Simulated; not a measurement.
# Y6Al2Sb, HSE06: a self-consistent calculation at fixed positions

Program: an electronic-structure code (development build), plane waves with its own PAW datasets. The cell is a known structure type with other elements put in, at an estimated volume. It was generated, and needn't be a real material.

## Input

Lengths are in Å, energies in eV and positions fractional. Keys for the starting density, mixing and convergence are left out.

```yaml
crystal:
  lattice:
    - [9.088518, 0.0, 0.0]
    - [-4.544259, 7.87089, 0.0]
    - [0.0, 0.0, 3.855738]
  atoms:
    - { symbol: "Y", position: [0.2531, 0.0, 0.5] }
    - { symbol: "Y", position: [0.7469, 0.7469, 0.5] }
    - { symbol: "Y", position: [0.0, 0.2531, 0.5] }
    - { symbol: Al, position: [0.3333, 0.6667, 0.5] }
    - { symbol: Al, position: [0.6667, 0.3333, 0.5] }
    - { symbol: Sb, position: [0.0, 0.0, 0.0] }
    - { symbol: "Y", position: [0.6035, 0.0, 0.0] }
    - { symbol: "Y", position: [0.3965, 0.3965, 0.0] }
    - { symbol: "Y", position: [0.0, 0.6035, 0.0] }
kpoints:
  mp_grid: { grid: [1, 1, 3], shift: [0, 0, 0] }
magnetization:
  spin_polarized: false
scf:
  occupations: { method: fermi_dirac }
hamiltonian:
  pseudopotentials: { kind: paw }
  xc: hse06
basis:
  ecutwfc: 420
```

## Result

The hybrid ran on the mesh above. Its free energy and density were then corrected to a 3×3×5 mesh, by adding the change that a PBE run showed between the two meshes.

- Free energy: -30674.4528 eV per cell, -3408.2725 eV per atom (its zero depends on the PAW datasets)
- Valence electrons: 87
- k-points at the start of the run: 2
- Spin: not polarised

Electrons near each atom are the smooth valence density's integral over a sphere (radii in Å: Y 1.40, Al 1.40, Sb 1.40). The spheres may overlap, only waves up to 11 Å⁻¹ are summed, and the values aren't ionic charges.

| Atom | Electrons |
|---|---|
| Y 1 | 8.79 |
| Y 2 | 8.79 |
| Y 3 | 8.79 |
| Al 4 | 1.79 |
| Al 5 | 1.79 |
| Sb 6 | 13.38 |
| Y 7 | 8.69 |
| Y 8 | 8.69 |
| Y 9 | 8.69 |

Long-wave Fourier components of the smooth valence density, as its integral over the cell times exp(-iG·r), in electrons:

| h k l | d, Å | Re | Im |
|---|---|---|---|
| 0 1 0 | 7.871 | 14.9 | 0.00 |
| 1 0 0 | 7.871 | 14.9 | 0.00 |
| 1 -1 0 | 7.871 | 14.9 | 0.00 |
| 1 1 0 | 4.544 | -3.11 | 1.06 |
| 1 -2 0 | 4.544 | -3.11 | 1.05 |
| 2 -1 0 | 4.544 | -3.11 | -1.05 |
| 0 2 0 | 3.935 | 13.3 | 0.00 |
| 2 0 0 | 3.935 | 13.3 | 0.00 |
| 2 -2 0 | 3.935 | 13.3 | 0.00 |
| 0 0 1 | 3.856 | 8.06 | 0.00 |
| 0 1 1 | 3.463 | 1.42 | 0.00 |
| 0 1 -1 | 3.463 | 1.42 | 0.00 |
| 1 0 1 | 3.463 | 1.42 | 0.00 |
| 1 0 -1 | 3.463 | 1.42 | 0.00 |

This state isn't known to be the ground state.
